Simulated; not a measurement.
# Au4Rb4O4, PBE: a self-consistent calculation at fixed positions

Program: an electronic-structure code (development build), plane waves with its own PAW datasets. The cell is disordered. It was generated, and needn't be a real material.

## Input

Lengths are in Å, energies in eV and positions fractional. Keys for the starting density, mixing and convergence are left out.

```yaml
crystal:
  lattice:
    - [6.152268, 1.168934, 0.305757]
    - [0.788477, 6.889894, -0.899017]
    - [0.062856, -1.066013, 7.962728]
  atoms:
    - { symbol: Au, position: [0.036557, 0.996918, 0.586908] }
    - { symbol: Au, position: [0.44396, 0.124717, 0.190902] }
    - { symbol: Au, position: [0.500149, 0.729259, 0.981521] }
    - { symbol: Au, position: [0.049332, 0.436106, 0.317578] }
    - { symbol: Rb, position: [0.560912, 0.792141, 0.42476] }
    - { symbol: Rb, position: [0.798871, 0.265887, 0.977732] }
    - { symbol: Rb, position: [0.451479, 0.374895, 0.60744] }
    - { symbol: Rb, position: [0.996705, 0.742702, 0.064664] }
    - { symbol: O, position: [0.557707, 0.975924, 0.858476] }
    - { symbol: O, position: [0.978003, 0.142052, 0.356744] }
    - { symbol: O, position: [0.827856, 0.830468, 0.708851] }
    - { symbol: O, position: [0.255629, 0.967074, 0.863646] }
kpoints:
  mp_grid: { grid: [3, 3, 3], shift: [0.5, 0.0, 0.0] }
magnetization:
  spin_polarized: false
scf:
  occupations: { method: fermi_dirac }
  lower_state_search: "off"
hamiltonian:
  pseudopotentials: { kind: paw }
  xc: pbe
basis:
  ecutwfc: 420
```

## Result

- Free energy: -67925.6000 eV per cell, -5660.4667 eV per atom (its zero depends on the PAW datasets)
- Energy extrapolated to zero smearing: -67925.4731 eV per cell
- Valence electrons: 136
- k-points at the start of the run: 14
- Spin: not polarised

Electrons near each atom are the smooth valence density's integral over a sphere (radii in Å: Au 1.40, Rb 1.40, O 0.95). The spheres may overlap, only waves up to 11 Å⁻¹ are summed, and the values aren't ionic charges.

| Atom | Electrons |
|---|---|
| Au 1 | 17.60 |
| Au 2 | 17.72 |
| Au 3 | 17.79 |
| Au 4 | 17.72 |
| Rb 5 | 7.48 |
| Rb 6 | 7.49 |
| Rb 7 | 7.44 |
| Rb 8 | 7.48 |
| O 9 | 5.30 |
| O 10 | 5.35 |
| O 11 | 5.33 |
| O 12 | 5.33 |

Long-wave Fourier components of the smooth valence density, as the integral over the cell of the density times exp(-iG·r), in electrons:

| h k l | d, Å | Re | Im |
|---|---|---|---|
| 0 0 1 | 7.713 | 5.84 | -12.1 |
| 0 1 0 | 6.432 | 24.5 | 3.08 |
| 1 0 0 | 5.965 | -1.36 | -5.09 |
| 0 1 -1 | 5.796 | 18.4 | -1.14 |
| 1 1 0 | 5.249 | -11.4 | -12.9 |
| 1 0 1 | 5.002 | -37.4 | 1.71 |
| 1 1 -1 | 4.621 | -8.65 | -37.8 |
| 1 0 -1 | 4.478 | -21.7 | 7.01 |
| 0 1 1 | 4.377 | -18.2 | 28.2 |
| 1 1 1 | 4.104 | -6.12 | 20.8 |
| 0 0 2 | 3.857 | 6.43 | 0.68 |
| 1 -1 0 | 3.828 | 1.04 | 7.33 |
| 1 -1 1 | 3.810 | -19.6 | 20.3 |
| 0 1 -2 | 3.808 | 4.11 | 34.6 |

This state isn't known to be the ground state.
